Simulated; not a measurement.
# Sb4Pt2Mn2, a composed functional +U: a self-consistent calculation at fixed positions

Program: an electronic-structure code (development build), plane waves with its own PAW datasets. The cell is a known structure type with other elements put in, then strained and with its atoms displaced. It was generated, and needn't be a real material.

## Input

Lengths are in Å, energies in eV and positions fractional. Keys for the starting density, mixing and convergence are left out.

```yaml
crystal:
  lattice:
    - [4.097193, 0.112253, -0.117092]
    - [0.112253, 4.154174, -0.022352]
    - [-0.255897, -0.048849, 8.859795]
  atoms:
    - { symbol: Sb, position: [0.721615, 0.235629, 0.476376] }
    - { symbol: Sb, position: [0.275858, 0.648366, 0.491476] }
    - { symbol: Pt, position: [0.728994, 0.273413, 0.96938] }
    - { symbol: Pt, position: [0.259291, 0.755068, 0.011654] }
    - { symbol: Mn, position: [0.219562, 0.256593, 0.211078] }
    - { symbol: Mn, position: [0.707484, 0.697292, 0.730653] }
    - { symbol: Sb, position: [0.260195, 0.247781, 0.649596] }
    - { symbol: Sb, position: [0.773346, 0.742595, 0.340925] }
kpoints:
  mp_grid: { grid: [5, 4, 2], shift: [0.0, 0.5, 0.5] }
magnetization:
  spin_polarized: false
scf:
  occupations: { method: cold, width: 0.0667 }
  lower_state_search: "off"
hamiltonian:
  pseudopotentials: { kind: paw }
  xc: { exchange: r2scan, correlation: pbe }
  hubbard:
    projectors: all-electron-ortho-atomic
    sites: [{ species: Mn, l: d, u: 4.75, j: 0.96 }]
basis:
  ecutwfc: 500
```

## Result

- Free energy: -58844.3516 eV per cell, -7355.5439 eV per atom (its zero depends on the PAW datasets)
- Energy extrapolated to zero smearing: -58844.3501 eV per cell
- Valence electrons: 126
- k-points at the start of the run: 20
- Spin: not polarised

Electrons near each atom are the smooth valence density's integral over a sphere (radii in Å: Sb 1.40, Pt 1.40, Mn 1.40). The spheres may overlap, only waves up to 11 Å⁻¹ are summed, and the values aren't ionic charges.

| Atom | Electrons |
|---|---|
| Sb 1 | 14.11 |
| Sb 2 | 14.28 |
| Pt 3 | 16.77 |
| Pt 4 | 16.77 |
| Mn 5 | 14.15 |
| Mn 6 | 14.23 |
| Sb 7 | 13.88 |
| Sb 8 | 13.88 |

Eigenvalues of the Hubbard occupation matrices (for one spin):

- Mn 5 3d: 0.06 0.07 0.88 0.93 0.96
- Mn 6 3d: 0.06 0.08 0.92 0.94 0.95

Long-wave Fourier components of the smooth valence density, as its integral over the cell times exp(-iG·r), in electrons:

| h k l | d, Å | Re | Im |
|---|---|---|---|
| 0 0 1 | 8.849 | -8.01 | -0.95 |
| 0 0 2 | 4.424 | 18.2 | -1.57 |
| 0 1 0 | 4.149 | -12.0 | -2.65 |
| 1 0 0 | 4.088 | -6.31 | -0.41 |
| 1 0 -1 | 3.794 | 9.30 | 3.26 |
| 0 1 -1 | 3.769 | 7.13 | 1.61 |
| 0 1 1 | 3.745 | 1.62 | -4.39 |
| 1 0 1 | 3.633 | -6.09 | -10.6 |
| 1 0 -2 | 3.091 | 22.3 | -3.27 |
| 0 1 -2 | 3.040 | 9.77 | -1.53 |
| 0 1 2 | 3.014 | -13.4 | -2.36 |
| 1 1 0 | 2.994 | 1.50 | -0.89 |
| 0 0 3 | 2.950 | 16.5 | -2.18 |
| 1 0 2 | 2.921 | -29.6 | -2.28 |

A later search on this cell and these settings reached a state 1.1 meV per atom lower, so the state above isn't the ground state.
